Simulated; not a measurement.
# Cs4NiAu3Se4, r2SCAN: a self-consistent calculation at fixed positions

Program: an electronic-structure code (development build), plane waves with its own PAW datasets. The cell is a crystal's, with a point defect. It was generated, and needn't be a real material.

## Input

Lengths are in Å, energies in eV and positions fractional. Keys for the starting density, mixing and convergence are left out.

```yaml
crystal:
  lattice:
    - [3.79417, 4.047856, 6.792877]
    - [3.491413, -4.065287, 0.169018]
    - [3.501327, 4.342462, -6.825138]
  atoms:
    - { symbol: Cs, position: [0.31522, 0.603236, 0.084566] }
    - { symbol: Cs, position: [0.805922, 0.628303, 0.544718] }
    - { symbol: Cs, position: [0.193832, 0.41045, 0.462383] }
    - { symbol: Cs, position: [0.696367, 0.394266, 0.969544] }
    - { symbol: Ni, position: [0.986432, 0.015813, 5.0e-06] }
    - { symbol: Au, position: [0.490773, 0.945629, 0.460401] }
    - { symbol: Au, position: [0.241899, 0.015672, 0.723435] }
    - { symbol: Au, position: [0.766648, 0.008618, 0.228278] }
    - { symbol: Se, position: [0.031725, 0.251476, 0.759084] }
    - { symbol: Se, position: [0.516841, 0.236963, 0.288608] }
    - { symbol: Se, position: [0.469088, 0.771364, 0.738639] }
    - { symbol: Se, position: [0.978274, 0.809527, 0.216835] }
kpoints:
  mp_grid: { grid: [2, 4, 2], shift: [0.5, 0.0, 0.5] }
magnetization:
  spin_polarized: false
scf:
  occupations: { method: fermi_dirac }
  lower_state_search: "off"
hamiltonian:
  pseudopotentials: { kind: paw }
  xc: r2scan
basis:
  ecutwfc: 500
```

## Result

- Free energy: -89998.8244 eV per cell, -7499.9020 eV per atom (its zero depends on the PAW datasets)
- Energy extrapolated to zero smearing: -89998.6972 eV per cell
- Valence electrons: 175
- k-points at the start of the run: 8
- Spin: not polarised

Electrons near each atom are the smooth valence density's integral over a sphere (radii in Å: Cs 1.40, Ni 1.38, Au 1.40, Se 1.40). The spheres may overlap, only waves up to 11 Å⁻¹ are summed, and the values aren't ionic charges.

| Atom | Electrons |
|---|---|
| Cs 1 | 6.71 |
| Cs 2 | 6.71 |
| Cs 3 | 6.71 |
| Cs 4 | 6.70 |
| Ni 5 | 17.20 |
| Au 6 | 17.84 |
| Au 7 | 17.98 |
| Au 8 | 18.03 |
| Se 9 | 15.16 |
| Se 10 | 15.17 |
| Se 11 | 15.07 |
| Se 12 | 15.39 |

Long-wave Fourier components of the smooth valence density, as its integral over the cell times exp(-iG·r), in electrons:

| h k l | d, Å | Re | Im |
|---|---|---|---|
| 1 0 0 | 8.569 | 1.84 | -1.75 |
| 0 0 1 | 8.536 | -1.93 | -5.75 |
| 1 0 -1 | 6.799 | -2.32 | 4.35 |
| 1 0 1 | 5.500 | 65.9 | 12.2 |
| 0 1 0 | 5.295 | 52.7 | 1.31 |
| 0 1 -1 | 4.839 | 0.12 | 2.75 |
| 1 -1 0 | 4.661 | 6.62 | 8.99 |
| 1 1 0 | 4.362 | 4.93 | -5.45 |
| 1 1 -1 | 4.309 | -36.0 | 14.7 |
| 2 0 0 | 4.285 | 35.5 | 7.10 |
| 0 0 2 | 4.268 | -33.4 | -4.25 |
| 0 1 1 | 4.222 | 3.99 | -9.85 |
| 2 0 -1 | 4.197 | -5.15 | 6.06 |
| 1 0 -2 | 4.185 | 2.00 | 19.2 |

This state isn't known to be the ground state.
